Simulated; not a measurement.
# SnNbRh, HSE06 with spin-orbit coupling: a self-consistent calculation at fixed positions

Program: an electronic-structure code (development build), plane waves with its own PAW datasets. The cell is strained, with displaced atoms. It was generated, and needn't be a real material.

## Input

Lengths are in Å, energies in eV and positions fractional. Keys for the starting density, mixing and convergence are left out.

```yaml
crystal:
  lattice:
    - [0.043893, 3.112675, 3.15521]
    - [3.062085, 0.031117, 3.167986]
    - [2.974583, 3.037949, 0.118618]
  atoms:
    - { symbol: Sn, position: [0.201914, 0.350603, 0.164651] }
    - { symbol: Nb, position: [0.047964, 0.997496, 0.988048] }
    - { symbol: Rh, position: [0.532542, 0.471742, 0.470666] }
kpoints:
  mp_grid: { grid: [3, 3, 3], shift: [0, 0, 0] }
magnetization:
  noncollinear: true
  spin_orbit: true
scf:
  occupations: { method: cold, width: 0.0802 }
hamiltonian:
  pseudopotentials: { kind: paw_fr }
  xc: hse06
basis:
  ecutwfc: 420
```

## Result

The hybrid ran on the mesh above. Its free energy and density were then corrected to a 5×5×5 mesh, by adding the change that a PBE run showed between the two meshes.

- Free energy: -16980.5906 eV per cell, -5660.1969 eV per atom (its zero depends on the PAW datasets)
- Valence electrons: 44
- k-points at the start of the run: 14
- Spin: spinor wavefunctions, with every site's spin moment under 0.01 μB

Electrons near each atom are the smooth valence density's integral over a sphere (radii in Å: Sn 1.40, Nb 1.40, Rh 1.40). The spheres may overlap, only waves up to 11 Å⁻¹ are summed, and the values aren't ionic charges.

| Atom | Electrons |
|---|---|
| Sn 1 | 13.14 |
| Nb 2 | 11.41 |
| Rh 3 | 16.55 |

Long-wave Fourier components of the smooth valence density, as the integral over the cell of the density times exp(-iG·r), in electrons:

| h k l | d, Å | Re | Im |
|---|---|---|---|
| 1 1 1 | 3.596 | -6.26 | 5.55 |
| 0 1 0 | 3.551 | -9.60 | -9.50 |
| 1 0 0 | 3.529 | -1.55 | -8.73 |
| 0 0 1 | 3.416 | 0.61 | -9.36 |
| 1 1 0 | 3.099 | 9.72 | 0.49 |
| 1 0 1 | 3.058 | 12.0 | -8.03 |
| 0 1 1 | 2.994 | 8.53 | 5.21 |
| 2 1 1 | 2.216 | 16.8 | 0.33 |
| 1 2 1 | 2.201 | 16.7 | -0.75 |
| 1 -1 0 | 2.156 | 14.3 | 0.51 |
| 0 1 -1 | 2.140 | 13.7 | -5.51 |
| 1 1 2 | 2.123 | 15.1 | 5.67 |
| 1 0 -1 | 2.108 | 16.0 | -5.57 |
| 2 2 1 | 1.899 | -3.73 | -7.10 |

This state isn't known to be the ground state.
